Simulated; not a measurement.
# MnZn15S16, r2SCAN +U: a self-consistent calculation at fixed positions

Program: an electronic-structure code (development build), plane waves with its own PAW datasets. The cell is a crystal's, with a point defect. It was generated, and needn't be a real material.

## Input

Lengths are in Å, energies in eV and positions fractional. Keys for the starting density, mixing and convergence are left out.

```yaml
crystal:
  lattice:
    - [-5.36977629, 5.36977629, 5.36977629]
    - [5.36977629, -5.36977629, 5.36977629]
    - [5.36977629, 5.36977629, -5.36977629]
  atoms:
    - { symbol: Mn, position: [0.0, 0.0, 0.0], spin: 4.0 }
    - { symbol: Zn, position: [0.0, 0.25, 0.75] }
    - { symbol: Zn, position: [0.0, 0.5, 0.5] }
    - { symbol: Zn, position: [0.0, 0.75, 0.25] }
    - { symbol: Zn, position: [0.25, 0.0, 0.75] }
    - { symbol: Zn, position: [0.25, 0.25, 0.5] }
    - { symbol: Zn, position: [0.25, 0.5, 0.25] }
    - { symbol: Zn, position: [0.25, 0.75, 0.0] }
    - { symbol: Zn, position: [0.5, 0.0, 0.5] }
    - { symbol: Zn, position: [0.5, 0.25, 0.25] }
    - { symbol: Zn, position: [0.5, 0.5, 0.0] }
    - { symbol: Zn, position: [0.5, 0.75, 0.75] }
    - { symbol: Zn, position: [0.75, 0.0, 0.25] }
    - { symbol: Zn, position: [0.75, 0.25, 0.0] }
    - { symbol: Zn, position: [0.75, 0.5, 0.75] }
    - { symbol: Zn, position: [0.75, 0.75, 0.5] }
    - { symbol: S, position: [0.25, 0.25, 0.25] }
    - { symbol: S, position: [0.25, 0.5, 0.0] }
    - { symbol: S, position: [0.25, 0.75, 0.75] }
    - { symbol: S, position: [0.25, 0.0, 0.5] }
    - { symbol: S, position: [0.5, 0.25, 0.0] }
    - { symbol: S, position: [0.5, 0.5, 0.75] }
    - { symbol: S, position: [0.5, 0.75, 0.5] }
    - { symbol: S, position: [0.5, 0.0, 0.25] }
    - { symbol: S, position: [0.75, 0.25, 0.75] }
    - { symbol: S, position: [0.75, 0.5, 0.5] }
    - { symbol: S, position: [0.75, 0.75, 0.25] }
    - { symbol: S, position: [0.75, 0.0, 0.0] }
    - { symbol: S, position: [0.0, 0.25, 0.5] }
    - { symbol: S, position: [0.0, 0.5, 0.25] }
    - { symbol: S, position: [0.0, 0.75, 0.0] }
    - { symbol: S, position: [0.0, 0.0, 0.75] }
kpoints:
  mp_grid: { grid: [3, 3, 3], shift: [0.0, 0.0, 0.0] }
magnetization:
  spin_polarized: true
scf:
  occupations: { method: fermi_dirac, width: 0.0356 }
hamiltonian:
  pseudopotentials: { kind: paw }
  xc: r2scan
  hubbard:
    projectors: all-electron-ortho-atomic
    sites: [{ species: Mn, l: d, u_eff: 5.74 }]
basis:
  ecutwfc: 500
total_charge: 1
```

## Result

- Free energy: -68318.2900 eV per cell, -2134.9466 eV per atom (its zero depends on the PAW datasets)
- Energy extrapolated to zero smearing: -68318.2817 eV per cell
- Valence electrons: 290
- k-points at the start of the run: 4
- Spin: collinear

Electrons near each atom are the smooth valence density's integral over a sphere (radii in Å: Mn 1.40, Zn 1.40, S 1.32). The spheres may overlap, only waves up to 11 Å⁻¹ are summed, and the values aren't ionic charges. The spin moments are the program's own, from other spheres that don't overlap.

| Atom | Electrons | Spin moment, μB |
|---|---|---|
| Mn 1 | 14.32 | 4.27 |
| Zn 2 | 11.50 | 0.00 |
| Zn 3 | 11.50 | 0.00 |
| Zn 4 | 11.50 | 0.00 |
| Zn 5 | 11.50 | 0.00 |
| Zn 6 | 11.50 | 0.00 |
| Zn 7 | 11.50 | 0.00 |
| Zn 8 | 11.50 | 0.00 |
| Zn 9 | 11.50 | 0.00 |
| Zn 10 | 11.50 | 0.00 |
| Zn 11 | 11.50 | 0.00 |
| Zn 12 | 11.50 | 0.00 |
| Zn 13 | 11.50 | 0.00 |
| Zn 14 | 11.50 | 0.00 |
| Zn 15 | 11.50 | 0.00 |
| Zn 16 | 11.50 | 0.00 |
| S 17 | 5.52 | -0.02 |
| S 18 | 5.47 | 0.00 |
| S 19 | 5.47 | 0.00 |
| S 20 | 5.47 | 0.00 |
| S 21 | 5.47 | 0.00 |
| S 22 | 5.47 | 0.00 |
| S 23 | 5.47 | 0.00 |
| S 24 | 5.47 | 0.00 |
| S 25 | 5.47 | 0.00 |
| S 26 | 5.47 | 0.00 |
| S 27 | 5.47 | 0.00 |
| S 28 | 5.52 | -0.02 |
| S 29 | 5.47 | 0.00 |
| S 30 | 5.47 | 0.00 |
| S 31 | 5.52 | -0.02 |
| S 32 | 5.52 | -0.02 |

Eigenvalues of the Hubbard occupation matrices (spin up; spin down):

- Mn 1 3d: 0.99 0.99 0.99 0.99 0.99; 0.02 0.02 0.07 0.07 0.07

Long-wave Fourier components of the smooth valence density, as its integral over the cell times exp(-iG·r), in electrons:

| h k l | d, Å | Re | Im |
|---|---|---|---|
| 0 0 1 | 7.594 | 2.73 | 0.00 |
| 0 1 0 | 7.594 | 2.73 | 0.00 |
| 0 1 -1 | 7.594 | 2.73 | 0.00 |
| 1 0 0 | 7.594 | 2.73 | 0.00 |
| 1 0 -1 | 7.594 | 2.73 | 0.00 |
| 1 -1 0 | 7.594 | 2.73 | 0.00 |
| 1 1 -1 | 5.370 | 2.51 | 0.00 |
| 1 -1 1 | 5.370 | 2.51 | 0.00 |
| 1 -1 -1 | 5.370 | 2.51 | 0.00 |
| 0 1 1 | 4.384 | 2.34 | 0.03 |
| 0 1 -2 | 4.384 | 2.34 | 0.03 |
| 0 2 -1 | 4.384 | 2.34 | -0.03 |
| 1 0 1 | 4.384 | 2.34 | 0.03 |
| 1 0 -2 | 4.384 | 2.34 | 0.03 |

This state isn't known to be the ground state.
